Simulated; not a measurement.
# HOs3, r2SCAN: a self-consistent calculation at fixed positions

Program: an electronic-structure code (development build), plane waves with its own PAW datasets. The cell is a known structure type with other elements put in, at an estimated volume. It was generated, and needn't be a real material.

## Input

Lengths are in Å, energies in eV and positions fractional. Keys for the starting density, mixing and convergence are left out.

```yaml
crystal:
  lattice:
    - [3.621975, 0.0, 0.0]
    - [0.0, 3.621975, 0.0]
    - [0.0, 0.0, 3.621975]
  atoms:
    - { symbol: H, position: [0.0, 0.0, 0.0] }
    - { symbol: Os, position: [0.0, 0.5, 0.5] }
    - { symbol: Os, position: [0.5, 0.0, 0.5] }
    - { symbol: Os, position: [0.5, 0.5, 0.0] }
kpoints:
  mp_grid: { grid: [5, 5, 5], shift: [0.0, 0.0, 0.0] }
magnetization:
  spin_polarized: false
scf:
  occupations: { method: fermi_dirac, width: 0.0122 }
  lower_state_search: "off"
hamiltonian:
  pseudopotentials: { kind: paw }
  xc: r2scan
basis:
  ecutwfc: 500
```

## Result

- Free energy: -34203.0087 eV per cell, -8550.7522 eV per atom (its zero depends on the PAW datasets)
- Energy extrapolated to zero smearing: -34203.0068 eV per cell
- Valence electrons: 49
- k-points at the start of the run: 10
- Spin: not polarised

Electrons near each atom are the smooth valence density's integral over a sphere (radii in Å: H 0.66, Os 1.40). The spheres may overlap, only waves up to 11 Å⁻¹ are summed, and the values aren't ionic charges.

| Atom | Electrons |
|---|---|
| H 1 | 0.43 |
| Os 2 | 15.39 |
| Os 3 | 15.39 |
| Os 4 | 15.39 |

Long-wave Fourier components of the smooth valence density, as its integral over the cell times exp(-iG·r), in electrons:

| h k l | d, Å | Re | Im |
|---|---|---|---|
| 0 0 1 | 3.622 | -10.1 | 0.00 |
| 0 1 0 | 3.622 | -10.1 | 0.00 |
| 1 0 0 | 3.622 | -10.1 | 0.00 |
| 0 1 1 | 2.561 | -7.06 | 0.00 |
| 0 1 -1 | 2.561 | -7.06 | 0.00 |
| 1 0 1 | 2.561 | -7.06 | 0.00 |
| 1 0 -1 | 2.561 | -7.06 | 0.00 |
| 1 1 0 | 2.561 | -7.06 | 0.00 |
| 1 -1 0 | 2.561 | -7.06 | 0.00 |
| 1 1 1 | 2.091 | 16.9 | 0.00 |
| 1 1 -1 | 2.091 | 16.9 | 0.00 |
| 1 -1 1 | 2.091 | 16.9 | 0.00 |
| 1 -1 -1 | 2.091 | 16.9 | 0.00 |
| 0 0 2 | 1.811 | 12.7 | 0.00 |

This state isn't known to be the ground state.
